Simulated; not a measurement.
# Ba4O12Tb2Sb2, PBEsol: a self-consistent calculation at fixed positions

Program: an electronic-structure code (development build), plane waves with its own PAW datasets. The cell is strained, with displaced atoms. It was generated, and needn't be a real material.

## Input

Lengths are in Å, energies in eV and positions fractional. Keys for the starting density, mixing and convergence are left out.

```yaml
crystal:
  lattice:
    - [-4.120309, -0.119659, 4.325851]
    - [4.258708, 0.101354, 4.464251]
    - [0.221014, 8.427609, -0.018305]
  atoms:
    - { symbol: Ba, position: [0.999879, 0.496282, 0.242021] }
    - { symbol: Ba, position: [0.49098, 0.002957, 0.751611] }
    - { symbol: Ba, position: [0.008276, 0.492255, 0.745804] }
    - { symbol: Ba, position: [0.48725, 0.993306, 0.249574] }
    - { symbol: O, position: [0.255585, 0.733018, 0.4917] }
    - { symbol: O, position: [0.778332, 0.254566, 0.00403] }
    - { symbol: O, position: [0.002888, 0.986298, 0.241963] }
    - { symbol: O, position: [0.480658, 0.486809, 0.732583] }
    - { symbol: O, position: [0.233136, 0.771522, 0.983135] }
    - { symbol: O, position: [0.723059, 0.275882, 0.494279] }
    - { symbol: O, position: [0.002746, 0.994533, 0.77125] }
    - { symbol: O, position: [0.50465, 0.500929, 0.256604] }
    - { symbol: O, position: [0.236701, 0.236122, 0.987391] }
    - { symbol: O, position: [0.75147, 0.745143, 0.499173] }
    - { symbol: O, position: [0.269405, 0.242124, 0.507414] }
    - { symbol: O, position: [0.766455, 0.761115, 0.001648] }
    - { symbol: Tb, position: [0.996364, 0.009623, 0.506643], spin: 6.0 }
    - { symbol: Tb, position: [0.516454, 0.512682, 0.002905], spin: -6.0 }
    - { symbol: Sb, position: [0.980727, 0.003654, 0.004378] }
    - { symbol: Sb, position: [0.5059, 0.524652, 0.508062] }
kpoints:
  mp_grid: { grid: [3, 3, 2], shift: [0.0, 0.0, 0.5] }
magnetization:
  spin_polarized: true
scf:
  occupations: { method: methfessel_paxton, width: 0.0254 }
hamiltonian:
  pseudopotentials: { kind: paw }
  xc: pbesol
basis:
  ecutwfc: 420
```

## Result

- Free energy: -62693.1211 eV per cell, -3134.6561 eV per atom (its zero depends on the PAW datasets)
- Energy extrapolated to zero smearing: -62693.1211 eV per cell
- Valence electrons: 180
- k-points at the start of the run: 9
- Spin: collinear
- Total spin moment of the cell: about 0.0 μB

Electrons near each atom are the smooth valence density's integral over a sphere (radii in Å: Ba 1.40, O 0.95, Tb 1.40, Sb 1.40). The spheres may overlap, only waves up to 11 Å⁻¹ are summed, and the values aren't ionic charges. The spin moments are the program's own, from other spheres that don't overlap.

| Atom | Electrons | Spin moment, μB |
|---|---|---|
| Ba 1 | 7.34 | 0.00 |
| Ba 2 | 7.36 | 0.00 |
| Ba 3 | 7.36 | 0.00 |
| Ba 4 | 7.34 | 0.00 |
| O 5 | 5.71 | 0.01 |
| O 6 | 5.74 | -0.01 |
| O 7 | 5.68 | 0.01 |
| O 8 | 5.72 | -0.01 |
| O 9 | 5.66 | -0.01 |
| O 10 | 5.68 | 0.01 |
| O 11 | 5.70 | 0.01 |
| O 12 | 5.65 | -0.01 |
| O 13 | 5.60 | -0.01 |
| O 14 | 5.66 | 0.01 |
| O 15 | 5.61 | 0.01 |
| O 16 | 5.69 | -0.01 |
| Tb 17 | 17.03 | 5.78 |
| Tb 18 | 17.06 | -5.75 |
| Sb 19 | 13.87 | 0.00 |
| Sb 20 | 13.84 | 0.00 |

Long-wave Fourier components of the smooth valence density, as its integral over the cell times exp(-iG·r), in electrons:

| h k l | d, Å | Re | Im |
|---|---|---|---|
| 0 0 1 | 8.419 | 0.50 | 1.26 |
| 0 1 0 | 6.160 | 0.25 | 1.79 |
| 1 0 0 | 5.963 | 0.96 | 1.69 |
| 0 1 1 | 5.056 | -1.10 | 0.40 |
| 1 0 -1 | 4.964 | -3.30 | 2.04 |
| 0 1 -1 | 4.891 | -4.00 | -0.13 |
| 1 0 1 | 4.774 | 1.59 | 2.27 |
| 1 1 0 | 4.393 | 49.0 | -4.47 |
| 0 0 2 | 4.209 | 49.2 | -1.95 |
| 1 -1 0 | 4.184 | 49.4 | 0.19 |
| 1 1 -1 | 3.904 | 1.36 | -0.68 |
| 1 1 1 | 3.886 | -1.37 | -1.22 |
| 1 -1 -1 | 3.828 | 0.67 | -1.02 |
| 1 -1 1 | 3.670 | -0.72 | 1.23 |

This state isn't known to be the ground state. An open f shell has many self-consistent states, and a run often ends in a higher one.
